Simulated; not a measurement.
# Cu4Sc4O8, PBE +U: a self-consistent calculation at fixed positions

Program: an electronic-structure code (development build), plane waves with its own PAW datasets. The cell matches entry 4000158 of the Crystallography Open Database, at 0.999 times its volume per atom.

## Input

Lengths are in Å, energies in eV and positions fractional. Keys for the starting density, mixing and convergence are left out.

```yaml
crystal:
  lattice:
    - [3.21491349, 0.0, 0.0]
    - [-1.60750673, 2.78428581, 0.0]
    - [0.0, 0.0, 22.80687339]
  atoms:
    - { symbol: Cu, position: [0.3333, 0.6667, 0.125] }
    - { symbol: Cu, position: [0.3333, 0.6667, 0.625] }
    - { symbol: Cu, position: [0.6666, 0.3333, 0.375] }
    - { symbol: Cu, position: [0.6666, 0.3333, 0.875] }
    - { symbol: Sc, position: [0.0, 0.0, 0.0] }
    - { symbol: Sc, position: [0.0, 0.0, 0.5] }
    - { symbol: Sc, position: [0.0, 0.0, 0.25] }
    - { symbol: Sc, position: [0.0, 0.0, 0.75] }
    - { symbol: O, position: [0.3333, 0.6667, 0.044715] }
    - { symbol: O, position: [0.3333, 0.6667, 0.544715] }
    - { symbol: O, position: [0.6666, 0.3333, 0.294715] }
    - { symbol: O, position: [0.6666, 0.3333, 0.794715] }
    - { symbol: O, position: [0.3333, 0.6667, 0.205285] }
    - { symbol: O, position: [0.3333, 0.6667, 0.705285] }
    - { symbol: O, position: [0.6667, 0.3334, 0.455285] }
    - { symbol: O, position: [0.6667, 0.3334, 0.955285] }
kpoints:
  mp_grid: { grid: [6, 6, 1], shift: [0.0, 0.0, 0.0] }
magnetization:
  spin_polarized: true
scf:
  occupations: { method: fermi_dirac }
hamiltonian:
  pseudopotentials: { kind: paw }
  xc: pbe
  hubbard:
    projectors: all-electron-ortho-atomic
    sites: [{ species: Cu, l: d, u_eff: 3.42 }]
basis:
  ecutwfc: 420
```

## Result

- Free energy: -39599.6115 eV per cell, -2474.9757 eV per atom (its zero depends on the PAW datasets)
- Energy extrapolated to zero smearing: -39599.6115 eV per cell
- Valence electrons: 168
- k-points at the start of the run: 20
- Spin: collinear, with every site's spin moment under 0.01 μB

Electrons near each atom are the smooth valence density's integral over a sphere (radii in Å: Cu 1.40, Sc 1.40, O 0.95). The spheres may overlap, only waves up to 11 Å⁻¹ are summed, and the values aren't ionic charges.

| Atom | Electrons |
|---|---|
| Cu 1 | 19.03 |
| Cu 2 | 19.03 |
| Cu 3 | 19.03 |
| Cu 4 | 19.03 |
| Sc 5 | 9.97 |
| Sc 6 | 9.97 |
| Sc 7 | 9.97 |
| Sc 8 | 9.97 |
| O 9 | 5.78 |
| O 10 | 5.78 |
| O 11 | 5.78 |
| O 12 | 5.78 |
| O 13 | 5.78 |
| O 14 | 5.78 |
| O 15 | 5.78 |
| O 16 | 5.78 |

Long-wave Fourier components of the smooth valence density, as its integral over the cell times exp(-iG·r), in electrons:

| h k l | d, Å | Re | Im |
|---|---|---|---|
| 0 0 4 | 5.702 | -14.2 | 0.00 |
| 0 0 8 | 2.851 | 59.6 | 0.00 |
| 0 1 0 | 2.784 | -21.7 | 0.00 |
| 1 -1 0 | 2.784 | -21.7 | -0.01 |
| 1 0 0 | 2.784 | -21.7 | -0.01 |
| 0 1 2 | 2.705 | 63.4 | 0.00 |
| 0 1 -2 | 2.705 | -63.4 | 0.00 |
| 1 -1 2 | 2.705 | 63.4 | 0.02 |
| 1 -1 -2 | 2.705 | -63.4 | -0.02 |
| 1 0 2 | 2.705 | -63.4 | -0.02 |
| 1 0 -2 | 2.705 | 63.4 | 0.02 |
| 0 1 4 | 2.502 | 41.0 | 0.00 |
| 0 1 -4 | 2.502 | 41.0 | 0.00 |
| 1 -1 4 | 2.502 | 41.1 | 0.01 |

This state isn't known to be the ground state.
